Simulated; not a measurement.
# CrS2Li, PBE: a self-consistent calculation at fixed positions

Program: an electronic-structure code (development build), plane waves with its own PAW datasets. The cell is strained, with displaced atoms. It was generated, and needn't be a real material.

## Input

Lengths are in Å, energies in eV and positions fractional. Keys for the starting density, mixing and convergence are left out.

```yaml
crystal:
  lattice:
    - [1.830397, 3.042966, -0.083242]
    - [-1.746444, 2.994495, -0.068396]
    - [-0.025862, -0.152501, 6.331297]
  atoms:
    - { symbol: Cr, position: [0.977189, 0.991696, 0.005944], spin: 3, spin_axis: [1.0, 0.0, 0.0] }
    - { symbol: S, position: [0.280477, 0.343589, 0.224391] }
    - { symbol: S, position: [0.543158, 0.654959, 0.742788] }
    - { symbol: Li, position: [0.011679, 0.959985, 0.463976] }
kpoints:
  mp_grid: { grid: [6, 6, 3], shift: [0.5, 0.0, 0.5] }
magnetization:
  noncollinear: true
  spin_orbit: false
  spin_spiral: { q: [0.297, 0.159, 0.126] }
scf:
  occupations: { method: fermi_dirac }
hamiltonian:
  pseudopotentials: { kind: paw }
  xc: pbe
basis:
  ecutwfc: 420
```

## Result

- Free energy: -5389.9130 eV per cell, -1347.4783 eV per atom (its zero depends on the PAW datasets)
- Energy extrapolated to zero smearing: -5389.9098 eV per cell
- Valence electrons: 29
- k-points at the start of the run: 54
- Spin: spinor wavefunctions

Electrons near each atom are the smooth valence density's integral over a sphere (radii in Å: Cr 1.40, S 1.32, Li 1.40). The spheres may overlap, only waves up to 11 Å⁻¹ are summed, and the values aren't ionic charges. The spin moments are the program's own, under a smooth weight round each atom that overlaps its neighbours', so an atom can show some of a neighbour's spin and they needn't add up to the total. Each is in the spiral's frame at its atom.

| Atom | Electrons | Spin moment (x, y, z), μB |
|---|---|---|
| Cr 1 | 13.10 | 2.66, 0.00, 0.00 |
| S 2 | 5.42 | 0.01, -0.02, 0.00 |
| S 3 | 5.27 | -0.03, -0.04, 0.00 |
| Li 4 | 2.81 | 0.00, -0.01, 0.00 |

Long-wave Fourier components of the smooth valence density, as the integral over the cell of the density times exp(-iG·r), in electrons:

| h k l | d, Å | Re | Im |
|---|---|---|---|
| 0 0 1 | 6.325 | 10.6 | -0.94 |
| 0 0 2 | 3.163 | 5.64 | -1.08 |
| 1 0 0 | 3.113 | 8.07 | -0.85 |
| 0 1 0 | 3.040 | 8.16 | 0.94 |
| 1 1 0 | 3.015 | 9.95 | 1.51 |
| 1 0 -1 | 2.829 | 10.1 | 3.60 |
| 1 1 -1 | 2.775 | 2.82 | 0.13 |
| 0 1 -1 | 2.760 | 10.6 | 0.38 |
| 1 0 1 | 2.759 | 4.27 | -1.50 |
| 0 1 1 | 2.720 | 3.43 | -1.08 |
| 1 1 1 | 2.671 | 10.0 | 3.10 |
| 1 0 -2 | 2.255 | 10.5 | 1.47 |
| 1 1 -2 | 2.238 | 8.95 | 1.61 |
| 0 1 -2 | 2.212 | 10.3 | 0.35 |

This state isn't known to be the ground state.
